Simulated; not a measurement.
# P2Cu3K3, PBE: a self-consistent calculation at fixed positions

Program: an electronic-structure code (development build), plane waves with its own PAW datasets. The cell matches entry 7221376 of the Crystallography Open Database, at 0.993 times its volume per atom.

## Input

Lengths are in Å, energies in eV and positions fractional. Keys for the starting density, mixing and convergence are left out.

```yaml
crystal:
  lattice:
    - [2.852822, 4.941227, 0.0]
    - [-2.852822, 4.941227, 0.0]
    - [0.0, -3.294151, 6.626656]
  atoms:
    - { symbol: P, position: [0.7434, 0.7434, 0.2302] }
    - { symbol: P, position: [0.2566, 0.2566, 0.7698] }
    - { symbol: Cu, position: [0.5, 0.5, 0.0] }
    - { symbol: Cu, position: [0.0, 0.5, 0.0] }
    - { symbol: Cu, position: [0.5, 0.0, 0.0] }
    - { symbol: K, position: [0.5, 0.5, 0.5] }
    - { symbol: K, position: [0.0925, 0.0925, 0.2775] }
    - { symbol: K, position: [0.9075, 0.9075, 0.7225] }
kpoints:
  mp_grid: { grid: [4, 4, 3], shift: [0.0, 0.0, 0.5] }
magnetization:
  spin_polarized: false
scf:
  occupations: { method: fermi_dirac }
  lower_state_search: "off"
hamiltonian:
  pseudopotentials: { kind: paw }
  xc: pbe
basis:
  ecutwfc: 420
```

## Result

- Free energy: -26002.9945 eV per cell, -3250.3743 eV per atom (its zero depends on the PAW datasets)
- Energy extrapolated to zero smearing: -26002.9941 eV per cell
- Valence electrons: 94
- k-points at the start of the run: 17
- Spin: not polarised

Electrons near each atom are the smooth valence density's integral over a sphere (radii in Å: P 1.39, Cu 1.40, K 1.40). The spheres may overlap, only waves up to 11 Å⁻¹ are summed, and the values aren't ionic charges.

| Atom | Electrons |
|---|---|
| P 1 | 4.69 |
| P 2 | 4.69 |
| Cu 3 | 18.59 |
| Cu 4 | 18.59 |
| Cu 5 | 18.59 |
| K 6 | 7.82 |
| K 7 | 7.84 |
| K 8 | 7.84 |

Long-wave Fourier components of the smooth valence density, as its integral over the cell times exp(-iG·r), in electrons:

| h k l | d, Å | Re | Im |
|---|---|---|---|
| 0 0 1 | 6.627 | 44.4 | 0.00 |
| 1 0 0 | 4.795 | -12.6 | 0.00 |
| 0 1 0 | 4.795 | -12.6 | 0.00 |
| 1 1 -1 | 4.795 | -12.6 | 0.00 |
| 1 0 -1 | 4.425 | -11.5 | 0.00 |
| 0 1 -1 | 4.425 | -11.5 | 0.00 |
| 1 1 0 | 4.425 | -11.5 | 0.00 |
| 0 1 1 | 3.504 | -12.8 | 0.00 |
| 1 0 1 | 3.504 | -12.8 | 0.00 |
| 1 1 -2 | 3.504 | -12.8 | 0.00 |
| 0 0 2 | 3.313 | 36.2 | 0.00 |
| 0 1 -2 | 3.098 | -30.7 | 0.00 |
| 1 0 -2 | 3.098 | -30.7 | 0.00 |
| 1 1 1 | 3.098 | -30.7 | 0.00 |

This state isn't known to be the ground state.
